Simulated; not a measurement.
# SbPr2O6Dy, a composed functional: a self-consistent calculation at fixed positions

Program: an electronic-structure code (development build), plane waves with its own PAW datasets. The cell is a known structure type with other elements put in, then strained and with its atoms displaced. It was generated, and needn't be a real material.

## Input

Lengths are in Å, energies in eV and positions fractional. Keys for the starting density, mixing and convergence are left out.

```yaml
crystal:
  lattice:
    - [0.000749, 4.168901, 4.182754]
    - [4.142595, 0.041913, 4.141589]
    - [4.169232, 4.154373, 0.015277]
  atoms:
    - { symbol: Sb, position: [0.984692, 0.027263, 0.968815] }
    - { symbol: Pr, position: [0.23951, 0.23738, 0.266877] }
    - { symbol: Pr, position: [0.768489, 0.754808, 0.760528] }
    - { symbol: O, position: [0.775714, 0.226671, 0.22801] }
    - { symbol: O, position: [0.253648, 0.769887, 0.225735] }
    - { symbol: O, position: [0.244322, 0.753136, 0.758969] }
    - { symbol: O, position: [0.763839, 0.218794, 0.751051] }
    - { symbol: O, position: [0.235006, 0.228252, 0.793693] }
    - { symbol: O, position: [0.775531, 0.792505, 0.214889] }
    - { symbol: Dy, position: [0.493537, 0.497459, 0.495258] }
kpoints:
  mp_grid: { grid: [4, 4, 4], shift: [0.0, 0.0, 0.0] }
magnetization:
  spin_polarized: false
scf:
  occupations: { method: fermi_dirac }
hamiltonian:
  pseudopotentials: { kind: paw }
  xc: { exchange: r2scan, correlation: pbesol }
basis:
  ecutwfc: 500
```

## Result

- Free energy: -34477.9356 eV per cell, -3447.7936 eV per atom (its zero depends on the PAW datasets)
- Energy extrapolated to zero smearing: -34477.4738 eV per cell
- Valence electrons: 97
- k-points at the start of the run: 36
- Spin: not polarised

Electrons near each atom are the smooth valence density's integral over a sphere (radii in Å: Sb 1.40, Pr 1.40, O 0.95, Dy 1.40). The spheres may overlap, only waves up to 11 Å⁻¹ are summed, and the values aren't ionic charges.

| Atom | Electrons |
|---|---|
| Sb 1 | 14.51 |
| Pr 2 | 10.37 |
| Pr 3 | 10.38 |
| O 4 | 5.81 |
| O 5 | 5.74 |
| O 6 | 5.78 |
| O 7 | 5.90 |
| O 8 | 5.82 |
| O 9 | 5.83 |
| Dy 10 | 18.31 |

Long-wave Fourier components of the smooth valence density, as its integral over the cell times exp(-iG·r), in electrons:

| h k l | d, Å | Re | Im |
|---|---|---|---|
| 1 1 1 | 4.814 | -5.72 | 0.03 |
| 1 0 0 | 4.813 | -0.24 | 0.23 |
| 0 0 1 | 4.791 | -0.62 | 1.74 |
| 0 1 0 | 4.750 | 1.03 | -2.12 |
| 0 1 1 | 4.155 | 20.7 | 1.07 |
| 1 1 0 | 4.154 | 21.2 | 0.85 |
| 1 0 1 | 4.140 | 20.2 | 4.93 |
| 2 1 1 | 2.953 | 23.0 | 3.44 |
| 1 0 -1 | 2.947 | 23.9 | -0.21 |
| 1 1 2 | 2.943 | 22.5 | -1.04 |
| 1 2 1 | 2.929 | 23.3 | 1.68 |
| 1 -1 0 | 2.923 | 23.1 | 4.23 |
| 0 1 -1 | 2.913 | 23.4 | -1.14 |
| 2 1 0 | 2.517 | -8.95 | -0.38 |

This state isn't known to be the ground state.
